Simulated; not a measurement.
# Sb2Cd2Br2Ga4, PBE0: a self-consistent calculation at fixed positions

Program: an electronic-structure code (development build), plane waves with its own PAW datasets. The cell is a known structure type with other elements put in, at an estimated volume. It was generated, and needn't be a real material.

## Input

Lengths are in Å, energies in eV and positions fractional. Keys for the starting density, mixing and convergence are left out.

```yaml
crystal:
  lattice:
    - [0.0, 3.908617, 0.0]
    - [6.432166, -1.954309, 0.0]
    - [0.186084, 0.0, -9.604191]
  atoms:
    - { symbol: Sb, position: [0.28673, 0.57346, 0.31185] }
    - { symbol: Sb, position: [0.71327, 0.42654, 0.68815] }
    - { symbol: Cd, position: [0.0, 0.0, 0.0] }
    - { symbol: Cd, position: [0.0, 0.0, 0.5] }
    - { symbol: Br, position: [0.36487, 0.72974, 0.92411] }
    - { symbol: Br, position: [0.63513, 0.27026, 0.07589] }
    - { symbol: Ga, position: [0.35424, 0.70848, 0.54971] }
    - { symbol: Ga, position: [0.64576, 0.29152, 0.45029] }
    - { symbol: Ga, position: [0.91539, 0.83078, 0.25877] }
    - { symbol: Ga, position: [0.08461, 0.16922, 0.74123] }
kpoints:
  mp_grid: { grid: [3, 2, 1], shift: [0, 0, 0] }
magnetization:
  spin_polarized: false
scf:
  occupations: { method: gaussian, width: 0.1966 }
hamiltonian:
  pseudopotentials: { kind: paw }
  xc: pbe0
basis:
  ecutwfc: 420
```

## Result

The hybrid ran on the mesh above. Its free energy and density were then corrected to a 5×3×2 mesh, by adding the change that a PBE run showed between the two meshes.

- Free energy: -50193.5115 eV per cell, -5019.3512 eV per atom (its zero depends on the PAW datasets)
- Valence electrons: 136
- k-points at the start of the run: 4
- Spin: not polarised

Electrons near each atom are the smooth valence density's integral over a sphere (radii in Å: Sb 1.40, Cd 1.40, Br 1.40, Ga 1.40). The spheres may overlap, only waves up to 11 Å⁻¹ are summed, and the values aren't ionic charges.

| Atom | Electrons |
|---|---|
| Sb 1 | 13.27 |
| Sb 2 | 13.27 |
| Cd 3 | 18.71 |
| Cd 4 | 18.92 |
| Br 5 | 6.08 |
| Br 6 | 6.08 |
| Ga 7 | 11.95 |
| Ga 8 | 11.95 |
| Ga 9 | 12.01 |
| Ga 10 | 12.01 |

Long-wave Fourier components of the smooth valence density, as its integral over the cell times exp(-iG·r), in electrons:

| h k l | d, Å | Re | Im |
|---|---|---|---|
| 0 0 1 | 9.604 | -24.2 | 0.00 |
| 0 1 0 | 6.431 | 16.6 | 0.00 |
| 0 1 1 | 5.392 | 30.4 | 0.00 |
| 0 1 -1 | 5.296 | -6.30 | 0.00 |
| 0 0 2 | 4.802 | 18.4 | 0.00 |
| 0 1 2 | 3.884 | 25.9 | 0.00 |
| 0 1 -2 | 3.812 | 33.2 | 0.00 |
| 1 -1 0 | 3.740 | 25.4 | 0.00 |
| 1 0 0 | 3.740 | 25.4 | 0.00 |
| 1 -1 -1 | 3.491 | 7.01 | 0.00 |
| 1 0 1 | 3.491 | 7.01 | 0.00 |
| 1 0 -1 | 3.478 | 8.56 | 0.00 |
| 1 -1 1 | 3.478 | 8.58 | 0.00 |
| 0 2 0 | 3.216 | 6.95 | 0.00 |

This state isn't known to be the ground state.
